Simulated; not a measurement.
# Ba3OBr, PBE0: a self-consistent calculation at fixed positions

Program: an electronic-structure code (development build), plane waves with its own PAW datasets. The cell is a known structure type with other elements put in, at an estimated volume. It was generated, and needn't be a real material.

## Input

Lengths are in Å, energies in eV and positions fractional. Keys for the starting density, mixing and convergence are left out.

```yaml
crystal:
  lattice:
    - [5.24344, 0.0, 0.0]
    - [0.0, 5.24344, 0.0]
    - [0.0, 0.0, 5.24344]
  atoms:
    - { symbol: Ba, position: [0.5, 0.0, 0.5] }
    - { symbol: Ba, position: [0.0, 0.5, 0.5] }
    - { symbol: Ba, position: [0.5, 0.5, 0.0] }
    - { symbol: O, position: [0.5, 0.5, 0.5] }
    - { symbol: Br, position: [0.0, 0.0, 0.0] }
kpoints:
  mp_grid: { grid: [2, 2, 2], shift: [0, 0, 0] }
magnetization:
  spin_polarized: false
scf:
  occupations: { method: fermi_dirac }
hamiltonian:
  pseudopotentials: { kind: paw }
  xc: pbe0
basis:
  ecutwfc: 420
```

## Result

The hybrid ran on the mesh above. Its free energy and density were then corrected to a 4×4×4 mesh, by adding the change that a PBE run showed between the two meshes.

- Free energy: -21215.5526 eV per cell, -4243.1105 eV per atom (its zero depends on the PAW datasets)
- Valence electrons: 43
- k-points at the start of the run: 4
- Spin: not polarised

Electrons near each atom are the smooth valence density's integral over a sphere (radii in Å: Ba 1.40, O 0.95, Br 1.40). The spheres may overlap, only waves up to 11 Å⁻¹ are summed, and the values aren't ionic charges.

| Atom | Electrons |
|---|---|
| Ba 1 | 7.47 |
| Ba 2 | 7.47 |
| Ba 3 | 7.47 |
| O 4 | 5.68 |
| Br 5 | 6.03 |

Long-wave Fourier components of the smooth valence density, as its integral over the cell times exp(-iG·r), in electrons:

| h k l | d, Å | Re | Im |
|---|---|---|---|
| 0 0 1 | 5.243 | -7.11 | 0.00 |
| 0 1 0 | 5.243 | -7.11 | 0.00 |
| 1 0 0 | 5.243 | -7.11 | 0.00 |
| 0 1 1 | 3.708 | 4.34 | 0.00 |
| 0 1 -1 | 3.708 | 4.34 | 0.00 |
| 1 0 1 | 3.708 | 4.34 | 0.00 |
| 1 0 -1 | 3.708 | 4.34 | 0.00 |
| 1 1 0 | 3.708 | 4.34 | 0.00 |
| 1 -1 0 | 3.708 | 4.34 | 0.00 |
| 1 1 1 | 3.027 | 8.59 | 0.00 |
| 1 1 -1 | 3.027 | 8.59 | 0.00 |
| 1 -1 1 | 3.027 | 8.59 | 0.00 |
| 1 -1 -1 | 3.027 | 8.59 | 0.00 |
| 0 0 2 | 2.622 | 14.0 | 0.00 |

This state isn't known to be the ground state.
